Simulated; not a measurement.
# Ni4Au8, r2SCAN: a self-consistent calculation at fixed positions

Program: an electronic-structure code (development build), plane waves with its own PAW datasets. The cell is a known structure type with other elements put in, at an estimated volume. It was generated, and needn't be a real material.

## Input

Lengths are in Å, energies in eV and positions fractional. Keys for the starting density, mixing and convergence are left out.

```yaml
crystal:
  lattice:
    - [5.907481, 0.0, 0.0]
    - [0.0, 5.907481, 0.0]
    - [0.0, 0.0, 5.907481]
  atoms:
    - { symbol: Ni, position: [0.0, 0.0, 0.0] }
    - { symbol: Ni, position: [0.5, 0.0, 0.5] }
    - { symbol: Ni, position: [0.5, 0.5, 0.0] }
    - { symbol: Ni, position: [0.0, 0.5, 0.5] }
    - { symbol: Au, position: [0.389, 0.389, 0.389] }
    - { symbol: Au, position: [0.111, 0.611, 0.889] }
    - { symbol: Au, position: [0.889, 0.111, 0.611] }
    - { symbol: Au, position: [0.611, 0.889, 0.111] }
    - { symbol: Au, position: [0.611, 0.611, 0.611] }
    - { symbol: Au, position: [0.889, 0.389, 0.111] }
    - { symbol: Au, position: [0.111, 0.889, 0.389] }
    - { symbol: Au, position: [0.389, 0.111, 0.889] }
kpoints:
  mp_grid: { grid: [3, 3, 3], shift: [0.5, 0.5, 0.5] }
magnetization:
  spin_polarized: false
scf:
  occupations: { method: cold, width: 0.0225 }
  lower_state_search: "off"
hamiltonian:
  pseudopotentials: { kind: paw }
  xc: r2scan
basis:
  ecutwfc: 500
```

## Result

- Free energy: -128679.1742 eV per cell, -10723.2645 eV per atom (its zero depends on the PAW datasets)
- Energy extrapolated to zero smearing: -128679.1736 eV per cell
- Valence electrons: 224
- k-points at the start of the run: 4
- Spin: not polarised

Electrons near each atom are the smooth valence density's integral over a sphere (radii in Å: Ni 1.38, Au 1.40). The spheres may overlap, only waves up to 11 Å⁻¹ are summed, and the values aren't ionic charges.

| Atom | Electrons |
|---|---|
| Ni 1 | 17.82 |
| Ni 2 | 17.82 |
| Ni 3 | 17.82 |
| Ni 4 | 17.82 |
| Au 5 | 18.11 |
| Au 6 | 18.11 |
| Au 7 | 18.11 |
| Au 8 | 18.11 |
| Au 9 | 18.11 |
| Au 10 | 18.11 |
| Au 11 | 18.11 |
| Au 12 | 18.11 |

Long-wave Fourier components of the smooth valence density, as its integral over the cell times exp(-iG·r), in electrons:

| h k l | d, Å | Re | Im |
|---|---|---|---|
| 1 1 1 | 3.411 | 10.9 | 0.00 |
| 1 1 -1 | 3.411 | 10.9 | 0.00 |
| 1 -1 1 | 3.411 | 10.9 | 0.00 |
| 1 -1 -1 | 3.411 | 10.9 | 0.00 |
| 0 0 2 | 2.954 | 70.3 | 0.00 |
| 0 2 0 | 2.954 | 70.3 | 0.00 |
| 2 0 0 | 2.954 | 70.3 | 0.00 |
| 0 2 1 | 2.642 | 52.3 | 0.00 |
| 0 2 -1 | 2.642 | -52.3 | 0.00 |
| 1 0 2 | 2.642 | 52.3 | 0.00 |
| 1 0 -2 | 2.642 | -52.3 | 0.00 |
| 2 1 0 | 2.642 | 52.3 | 0.00 |
| 2 -1 0 | 2.642 | -52.3 | 0.00 |
| 1 1 2 | 2.412 | -36.1 | 0.00 |

This state isn't known to be the ground state.
